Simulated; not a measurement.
# Ru2AlNb, a composed functional: a self-consistent calculation at fixed positions

Program: an electronic-structure code (development build), plane waves with its own PAW datasets. The cell is strained, with displaced atoms. It was generated, and needn't be a real material.

## Input

Lengths are in Å, energies in eV and positions fractional. Keys for the starting density, mixing and convergence are left out.

```yaml
crystal:
  lattice:
    - [-0.031068, 3.071149, 3.073922]
    - [3.124897, -0.045984, 3.088837]
    - [3.093821, 3.054989, -0.014907]
  atoms:
    - { symbol: Ru, position: [0.237422, 0.256333, 0.259218] }
    - { symbol: Ru, position: [0.757606, 0.762683, 0.735469] }
    - { symbol: Al, position: [0.014156, 0.013622, 0.015745] }
    - { symbol: Nb, position: [0.502517, 0.484641, 0.485371] }
kpoints:
  mp_grid: { grid: [5, 5, 5], shift: [0.5, 0.5, 0.5] }
magnetization:
  spin_polarized: false
scf:
  occupations: { method: fermi_dirac }
  lower_state_search: "off"
hamiltonian:
  pseudopotentials: { kind: paw }
  xc: { exchange: r2scan, correlation: pbe }
basis:
  ecutwfc: 500
```

## Result

- Free energy: -16886.2074 eV per cell, -4221.5519 eV per atom (its zero depends on the PAW datasets)
- Energy extrapolated to zero smearing: -16886.2043 eV per cell
- Valence electrons: 48
- k-points at the start of the run: 63
- Spin: not polarised

Electrons near each atom are the smooth valence density's integral over a sphere (radii in Å: Ru 1.40, Al 1.40, Nb 1.40). The spheres may overlap, only waves up to 11 Å⁻¹ are summed, and the values aren't ionic charges.

| Atom | Electrons |
|---|---|
| Ru 1 | 15.37 |
| Ru 2 | 15.35 |
| Al 3 | 2.49 |
| Nb 4 | 11.50 |

Long-wave Fourier components of the smooth valence density, as the integral over the cell of the density times exp(-iG·r), in electrons:

| h k l | d, Å | Re | Im |
|---|---|---|---|
| 0 1 0 | 3.615 | -6.62 | -0.91 |
| 1 0 0 | 3.591 | -5.65 | 0.06 |
| 0 0 1 | 3.567 | -8.69 | -0.87 |
| 1 1 1 | 3.544 | -7.13 | -1.64 |
| 0 1 1 | 3.124 | -12.5 | 2.08 |
| 1 1 0 | 3.089 | -12.3 | 1.34 |
| 1 0 1 | 3.086 | -12.4 | -0.24 |
| 1 -1 0 | 2.218 | 17.8 | 0.53 |
| 1 0 -1 | 2.197 | 17.4 | -0.48 |
| 1 2 1 | 2.196 | 17.4 | 0.00 |
| 0 1 -1 | 2.193 | 17.5 | -0.99 |
| 1 1 2 | 2.174 | 17.1 | 0.99 |
| 2 1 1 | 2.172 | 17.2 | 0.53 |
| 0 2 1 | 1.892 | -2.92 | -0.92 |

This state isn't known to be the ground state.
